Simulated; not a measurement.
# O4Rh2, PBE: a self-consistent calculation at fixed positions

Program: an electronic-structure code (development build), plane waves with its own PAW datasets. The cell matches entry 1538934 of the Crystallography Open Database, at 1.028 times its volume per atom.

## Input

Lengths are in Å, energies in eV and positions fractional. Keys for the starting density, mixing and convergence are left out.

```yaml
crystal:
  lattice:
    - [4.530584, 0.0, 0.0]
    - [0.0, 4.530584, 0.0]
    - [0.0, 0.0, 3.118625]
  atoms:
    - { symbol: O, position: [0.307, 0.307, 0.0] }
    - { symbol: O, position: [0.193, 0.807, 0.5] }
    - { symbol: O, position: [0.693, 0.693, 0.0] }
    - { symbol: O, position: [0.807, 0.193, 0.5] }
    - { symbol: Rh, position: [0.0, 0.0, 0.0] }
    - { symbol: Rh, position: [0.5, 0.5, 0.5] }
kpoints:
  mp_grid: { grid: [4, 4, 6], shift: [0.0, 0.0, 0.0] }
magnetization:
  spin_polarized: false
scf:
  occupations: { method: fermi_dirac }
  lower_state_search: "off"
hamiltonian:
  pseudopotentials: { kind: paw }
  xc: pbe
basis:
  ecutwfc: 420
```

## Result

- Free energy: -15070.5045 eV per cell, -2511.7507 eV per atom (its zero depends on the PAW datasets)
- Energy extrapolated to zero smearing: -15070.4407 eV per cell
- Valence electrons: 58
- k-points at the start of the run: 24
- Spin: not polarised

Electrons near each atom are the smooth valence density's integral over a sphere (radii in Å: O 0.95, Rh 1.40). The spheres may overlap, only waves up to 11 Å⁻¹ are summed, and the values aren't ionic charges.

| Atom | Electrons |
|---|---|
| O 1 | 5.68 |
| O 2 | 5.68 |
| O 3 | 5.68 |
| O 4 | 5.68 |
| Rh 5 | 16.85 |
| Rh 6 | 16.85 |

Long-wave Fourier components of the smooth valence density, as its integral over the cell times exp(-iG·r), in electrons:

| h k l | d, Å | Re | Im |
|---|---|---|---|
| 1 1 0 | 3.204 | 24.2 | 0.00 |
| 1 -1 0 | 3.204 | 24.2 | 0.00 |
| 0 1 1 | 2.569 | 12.7 | 0.00 |
| 0 1 -1 | 2.569 | 12.7 | 0.00 |
| 1 0 1 | 2.569 | 12.7 | 0.00 |
| 1 0 -1 | 2.569 | 12.7 | 0.00 |
| 0 2 0 | 2.265 | 5.44 | 0.00 |
| 2 0 0 | 2.265 | 5.44 | 0.00 |
| 1 1 1 | 2.235 | -12.0 | 0.00 |
| 1 1 -1 | 2.235 | -12.0 | 0.00 |
| 1 -1 1 | 2.235 | 12.0 | 0.00 |
| 1 -1 -1 | 2.235 | 12.0 | 0.00 |
| 1 2 0 | 2.026 | 7.52 | 0.00 |
| 1 -2 0 | 2.026 | -7.52 | 0.00 |

This state isn't known to be the ground state.
